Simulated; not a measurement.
# Ga2Tb, a composed functional: a self-consistent calculation at fixed positions

Program: an electronic-structure code (development build), plane waves with its own PAW datasets. The cell matches entry 1527395 of the Crystallography Open Database, at 1.014 times its volume per atom.

## Input

Lengths are in Å, energies in eV and positions fractional. Keys for the starting density, mixing and convergence are left out.

```yaml
crystal:
  lattice:
    - [4.19916096, 0.0, 0.0]
    - [-2.09958048, 3.6365839, 0.0]
    - [0.0, 0.0, 4.03340461]
  atoms:
    - { symbol: Ga, position: [0.3333, 0.6667, 0.5] }
    - { symbol: Ga, position: [0.6666, 0.3333, 0.5] }
    - { symbol: Tb, position: [0.0, 0.0, 0.0], spin: 6.0 }
kpoints:
  mp_grid: { grid: [5, 5, 5], shift: [0, 0, 0] }
magnetization:
  spin_polarized: true
scf:
  occupations: { method: gaussian, width: 0.0475 }
hamiltonian:
  pseudopotentials: { kind: paw }
  xc:
    exchange: pbe
    correlation: pbe
    exx: { coeff: 0.141, omega: 0.141 }
basis:
  ecutwfc: 420
```

## Result

- Free energy: -17513.1695 eV per cell, -5837.7232 eV per atom (its zero depends on the PAW datasets)
- Energy extrapolated to zero smearing: -17513.1692 eV per cell
- Valence electrons: 45
- k-points at the start of the run: 27
- Spin: collinear
- Total spin moment of the cell: about 6.1 μB

Electrons near each atom are the smooth valence density's integral over a sphere (radii in Å: Ga 1.40, Tb 1.40). The spheres may overlap, only waves up to 11 Å⁻¹ are summed, and the values aren't ionic charges. The spin moments are the program's own, from other spheres that don't overlap.

| Atom | Electrons | Spin moment, μB |
|---|---|---|
| Ga 1 | 12.32 | -0.02 |
| Ga 2 | 12.32 | -0.02 |
| Tb 3 | 16.72 | 6.07 |

Long-wave Fourier components of the smooth valence density, as its integral over the cell times exp(-iG·r), in electrons:

| h k l | d, Å | Re | Im |
|---|---|---|---|
| 0 0 1 | 4.033 | -6.96 | 0.00 |
| 0 1 0 | 3.637 | 3.01 | 0.00 |
| 1 0 0 | 3.637 | 3.00 | 0.00 |
| 1 -1 0 | 3.637 | 3.00 | 0.00 |
| 0 1 1 | 2.701 | 19.0 | 0.00 |
| 0 1 -1 | 2.701 | 19.0 | 0.00 |
| 1 0 1 | 2.701 | 19.0 | 0.00 |
| 1 0 -1 | 2.701 | 19.0 | 0.00 |
| 1 -1 1 | 2.701 | 19.0 | 0.00 |
| 1 -1 -1 | 2.701 | 19.0 | 0.00 |
| 1 1 0 | 2.100 | 22.4 | 0.00 |
| 1 -2 0 | 2.100 | 22.4 | 0.00 |
| 2 -1 0 | 2.100 | 22.4 | 0.01 |
| 0 0 2 | 2.017 | 21.5 | 0.00 |

This state isn't known to be the ground state. An open f shell has many self-consistent states, and a run often ends in a higher one.
